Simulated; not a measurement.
# Nb2Cu4Se8Na2Si, PBE: a self-consistent calculation at fixed positions

Program: an electronic-structure code (development build), plane waves with its own PAW datasets. The cell is a crystal's, with a point defect. It was generated, and needn't be a real material.

## Input

Lengths are in Å, energies in eV and positions fractional. Keys for the starting density, mixing and convergence are left out.

```yaml
crystal:
  lattice:
    - [-8.112059, -0.059471, 0.091086]
    - [-0.067915, 0.009092, 5.722811]
    - [0.03957, 10.253948, 2.876482]
  atoms:
    - { symbol: Nb, position: [0.740616, 0.838684, 0.792647], spin: 1.0 }
    - { symbol: Nb, position: [0.238674, 0.644317, 0.218977], spin: -1.0 }
    - { symbol: Cu, position: [0.733351, 0.342939, 0.815945], spin: 1.0 }
    - { symbol: Cu, position: [0.256582, 0.192635, 0.197968], spin: -1.0 }
    - { symbol: Cu, position: [0.49465, 0.706739, 0.979722], spin: 1.0 }
    - { symbol: Cu, position: [0.010825, 0.718422, 0.994054], spin: -1.0 }
    - { symbol: Se, position: [0.75965, 0.007184, 0.978482], spin: 0.0 }
    - { symbol: Se, position: [0.256443, 0.989832, 0.994104], spin: 0.0 }
    - { symbol: Se, position: [0.496468, 0.633235, 0.783735], spin: 0.0 }
    - { symbol: Se, position: [0.491806, 0.386743, 0.211625], spin: 0.0 }
    - { symbol: Se, position: [0.003717, 0.611112, 0.785904], spin: 0.0 }
    - { symbol: Se, position: [0.006123, 0.425547, 0.22627], spin: 0.0 }
    - { symbol: Se, position: [0.754363, 0.171943, 0.590017], spin: 0.0 }
    - { symbol: Se, position: [0.277154, 0.799162, 0.411029], spin: 0.0 }
    - { symbol: Na, position: [0.765595, 0.820672, 0.368971], spin: 0.0 }
    - { symbol: Na, position: [0.277524, 0.152713, 0.629033], spin: 0.0 }
    - { symbol: Si, position: [0.255542, 0.456288, 0.962919], spin: 0.0 }
kpoints:
  mp_grid: { grid: [3, 3, 2], shift: [0.5, 0.5, 0.5] }
magnetization:
  spin_polarized: true
scf:
  occupations: { method: gaussian, width: 0.0433 }
hamiltonian:
  pseudopotentials: { kind: paw }
  xc: pbe
total_charge: -2
basis:
  ecutwfc: 420
```

## Result

- Free energy: -82958.0289 eV per cell, -4879.8841 eV per atom (its zero depends on the PAW datasets)
- Energy extrapolated to zero smearing: -82958.0248 eV per cell
- Valence electrons: 254
- k-points at the start of the run: 9
- Spin: collinear, with every site's spin moment under 0.01 μB

Electrons near each atom are the smooth valence density's integral over a sphere (radii in Å: Nb 1.40, Cu 1.40, Se 1.40, Na 1.40, Si 1.40). The spheres may overlap, only waves up to 11 Å⁻¹ are summed, and the values aren't ionic charges.

| Atom | Electrons |
|---|---|
| Nb 1 | 11.67 |
| Nb 2 | 11.61 |
| Cu 3 | 18.66 |
| Cu 4 | 18.75 |
| Cu 5 | 18.71 |
| Cu 6 | 18.61 |
| Se 7 | 15.26 |
| Se 8 | 15.10 |
| Se 9 | 15.36 |
| Se 10 | 15.18 |
| Se 11 | 15.12 |
| Se 12 | 15.27 |
| Se 13 | 15.02 |
| Se 14 | 15.05 |
| Na 15 | 8.08 |
| Na 16 | 8.09 |
| Si 17 | 3.24 |

Long-wave Fourier components of the smooth valence density, as its integral over the cell times exp(-iG·r), in electrons:

| h k l | d, Å | Re | Im |
|---|---|---|---|
| 0 0 1 | 10.248 | 64.7 | 5.60 |
| 1 0 0 | 8.110 | -5.13 | -7.03 |
| 1 0 -1 | 6.405 | 59.8 | 1.06 |
| 1 0 1 | 6.315 | -58.9 | -7.39 |
| 0 1 1 | 5.516 | -23.7 | 29.2 |
| 0 1 0 | 5.506 | -11.7 | 25.2 |
| 0 0 2 | 5.124 | -19.5 | 16.2 |
| 1 1 0 | 4.612 | 9.12 | 4.16 |
| 1 1 1 | 4.600 | -0.38 | 17.5 |
| 1 -1 -1 | 4.522 | 14.2 | 6.95 |
| 1 -1 0 | 4.501 | -14.0 | -1.99 |
| 0 1 2 | 4.394 | 6.69 | 30.1 |
| 0 1 -1 | 4.380 | 7.54 | 21.9 |
| 1 0 -2 | 4.361 | 23.6 | 1.90 |

This state isn't known to be the ground state.
